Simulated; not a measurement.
# AuClB, PBE: a self-consistent calculation at fixed positions

Program: an electronic-structure code (development build), plane waves with its own PAW datasets. The cell is a known structure type with other elements put in, at an estimated volume. It was generated, and needn't be a real material.

## Input

Lengths are in Å, energies in eV and positions fractional. Keys for the starting density, mixing and convergence are left out.

```yaml
crystal:
  lattice:
    - [3.890847, 0.0, 0.0]
    - [-1.945423, 3.369574, 0.0]
    - [0.0, 0.0, 3.803166]
  atoms:
    - { symbol: Au, position: [0.6667, 0.3333, 0.5] }
    - { symbol: Cl, position: [0.0, 0.0, 0.0] }
    - { symbol: B, position: [0.3333, 0.6667, 0.5] }
kpoints:
  mp_grid: { grid: [5, 5, 5], shift: [0.0, 0.0, 0.0] }
magnetization:
  spin_polarized: false
scf:
  occupations: { method: fermi_dirac }
  lower_state_search: "off"
hamiltonian:
  pseudopotentials: { kind: paw }
  xc: pbe
basis:
  ecutwfc: 420
```

## Result

- Free energy: -14382.0569 eV per cell, -4794.0190 eV per atom (its zero depends on the PAW datasets)
- Energy extrapolated to zero smearing: -14382.0373 eV per cell
- Valence electrons: 29
- k-points at the start of the run: 27
- Spin: not polarised

Electrons near each atom are the smooth valence density's integral over a sphere (radii in Å: Au 1.40, Cl 1.28, B 1.15). The spheres may overlap, only waves up to 11 Å⁻¹ are summed, and the values aren't ionic charges.

| Atom | Electrons |
|---|---|
| Au 1 | 17.88 |
| Cl 2 | 6.14 |
| B 3 | 2.39 |

Long-wave Fourier components of the smooth valence density, as its integral over the cell times exp(-iG·r), in electrons:

| h k l | d, Å | Re | Im |
|---|---|---|---|
| 0 0 1 | 3.803 | -11.0 | 0.00 |
| 0 1 0 | 3.370 | -3.09 | -9.86 |
| 1 0 0 | 3.370 | -3.09 | 9.86 |
| 1 -1 0 | 3.370 | -3.10 | -9.86 |
| 0 1 1 | 2.522 | 7.92 | 7.71 |
| 0 1 -1 | 2.522 | 7.92 | 7.71 |
| 1 0 1 | 2.522 | 7.92 | -7.71 |
| 1 0 -1 | 2.522 | 7.92 | -7.71 |
| 1 -1 1 | 2.522 | 7.93 | 7.71 |
| 1 -1 -1 | 2.522 | 7.93 | 7.71 |
| 1 1 0 | 1.945 | 8.27 | 0.00 |
| 1 -2 0 | 1.945 | 8.27 | 0.00 |
| 2 -1 0 | 1.945 | 8.27 | 0.00 |
| 0 0 2 | 1.902 | 7.98 | 0.00 |

This state isn't known to be the ground state.
